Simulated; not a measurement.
# DyNi, r2SCAN: a self-consistent calculation at fixed positions

Program: an electronic-structure code (development build), plane waves with its own PAW datasets. The cell is a known structure type with other elements put in, then strained and with its atoms displaced. It was generated, and needn't be a real material.

## Input

Lengths are in Å, energies in eV and positions fractional. Keys for the starting density, mixing and convergence are left out.

```yaml
crystal:
  lattice:
    - [3.421664, 0.040805, -0.097249]
    - [0.040805, 3.362177, 0.012813]
    - [-0.097249, 0.012813, 3.318182]
  atoms:
    - { symbol: Dy, position: [0.47055, 0.490976, 0.501415] }
    - { symbol: Ni, position: [0.019826, 0.962124, 0.997888] }
kpoints:
  mp_grid: { grid: [5, 5, 5], shift: [0.5, 0.0, 0.0] }
magnetization:
  spin_polarized: true
scf:
  occupations: { method: fermi_dirac }
hamiltonian:
  pseudopotentials: { kind: paw }
  xc: r2scan
basis:
  ecutwfc: 500
```

## Result

- Free energy: -16463.9813 eV per cell, -8231.9906 eV per atom (its zero depends on the PAW datasets)
- Energy extrapolated to zero smearing: -16463.9397 eV per cell
- Valence electrons: 38
- k-points at the start of the run: 63
- Spin: collinear
- Total spin moment of the cell: about 5.2 μB

Electrons near each atom are the smooth valence density's integral over a sphere (radii in Å: Dy 1.40, Ni 1.38). The spheres may overlap, only waves up to 11 Å⁻¹ are summed, and the values aren't ionic charges. The spin moments are the program's own, from other spheres that don't overlap.

| Atom | Electrons | Spin moment, μB |
|---|---|---|
| Dy 1 | 17.87 | 4.87 |
| Ni 2 | 17.58 | 0.17 |

Long-wave Fourier components of the smooth valence density, as its integral over the cell times exp(-iG·r), in electrons:

| h k l | d, Å | Re | Im |
|---|---|---|---|
| 1 0 0 | 3.417 | 0.94 | -4.35 |
| 0 1 0 | 3.361 | 0.48 | 2.64 |
| 0 0 1 | 3.314 | 0.90 | 0.31 |
| 1 0 -1 | 2.451 | 22.5 | 0.36 |
| 1 1 0 | 2.426 | 22.2 | 3.88 |
| 0 1 1 | 2.370 | 21.8 | 3.46 |
| 1 -1 0 | 2.367 | 21.3 | -2.92 |
| 0 1 -1 | 2.350 | 21.7 | 3.32 |
| 1 0 1 | 2.313 | 21.5 | 0.45 |
| 1 1 -1 | 1.991 | 2.03 | -1.08 |
| 1 -1 -1 | 1.970 | 1.19 | -4.93 |
| 1 1 1 | 1.926 | 2.03 | -0.62 |
| 1 -1 1 | 1.886 | 1.38 | -4.34 |
| 2 0 0 | 1.708 | 15.1 | 0.21 |

This state isn't known to be the ground state. An open f shell has many self-consistent states, and a run often ends in a higher one.
